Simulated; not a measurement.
# Se, r2SCAN: a self-consistent calculation at fixed positions

Program: an electronic-structure code (development build), plane waves with its own PAW datasets. The system is an isolated atom, molecule or cluster in a periodic box.

## Input

Lengths are in Å, energies in eV and positions fractional. Keys for the starting density, mixing and convergence are left out.

```yaml
crystal:
  lattice:
    - [8.332262, 0.0, 0.0]
    - [0.0, 10.456411, 0.0]
    - [0.0, 0.0, 10.828721]
  atoms:
    - { symbol: Se, position: [0.826756, 0.315437, 0.946649] }
kpoints:
  mp_grid: { grid: [1, 1, 1], shift: [0.0, 0.0, 0.0] }
magnetization:
  spin_polarized: false
scf:
  occupations: { method: gaussian, width: 0.185 }
  lower_state_search: "off"
hamiltonian:
  pseudopotentials: { kind: paw }
  xc: r2scan
basis:
  ecutwfc: 500
```

## Result

- Free energy: -5474.5306 eV per cell, -5474.5306 eV per atom (its zero depends on the PAW datasets)
- Energy extrapolated to zero smearing: -5474.3879 eV per cell
- Valence electrons: 16
- k-points at the start of the run: 1
- Spin: not polarised

Electrons near each atom are the smooth valence density's integral over a sphere (radii in Å: Se 1.40). The spheres may overlap, only waves up to 11 Å⁻¹ are summed, and the values aren't ionic charges.

| Atom | Electrons |
|---|---|
| Se 1 | 14.47 |

Long-wave Fourier components of the smooth valence density, as its integral over the cell times exp(-iG·r), in electrons:

| h k l | d, Å | Re | Im |
|---|---|---|---|
| 0 0 1 | 10.829 | 14.6 | 5.07 |
| 0 1 0 | 10.456 | -6.15 | -14.1 |
| 1 0 0 | 8.332 | 6.97 | 13.3 |
| 0 1 1 | 7.522 | -1.13 | -14.8 |
| 0 1 -1 | 7.522 | -10.1 | -10.9 |
| 1 0 1 | 6.604 | 2.13 | 14.4 |
| 1 0 -1 | 6.604 | 10.6 | 9.93 |
| 1 1 0 | 6.516 | 9.08 | -11.3 |
| 1 -1 0 | 6.516 | -14.4 | 1.03 |
| 1 1 1 | 5.583 | 11.9 | -7.42 |
| 1 1 -1 | 5.583 | 4.70 | -13.2 |
| 1 -1 1 | 5.583 | -13.5 | -3.66 |
| 1 -1 -1 | 5.583 | -12.9 | 5.53 |
| 0 0 2 | 5.414 | 10.9 | 8.63 |

This state isn't known to be the ground state.
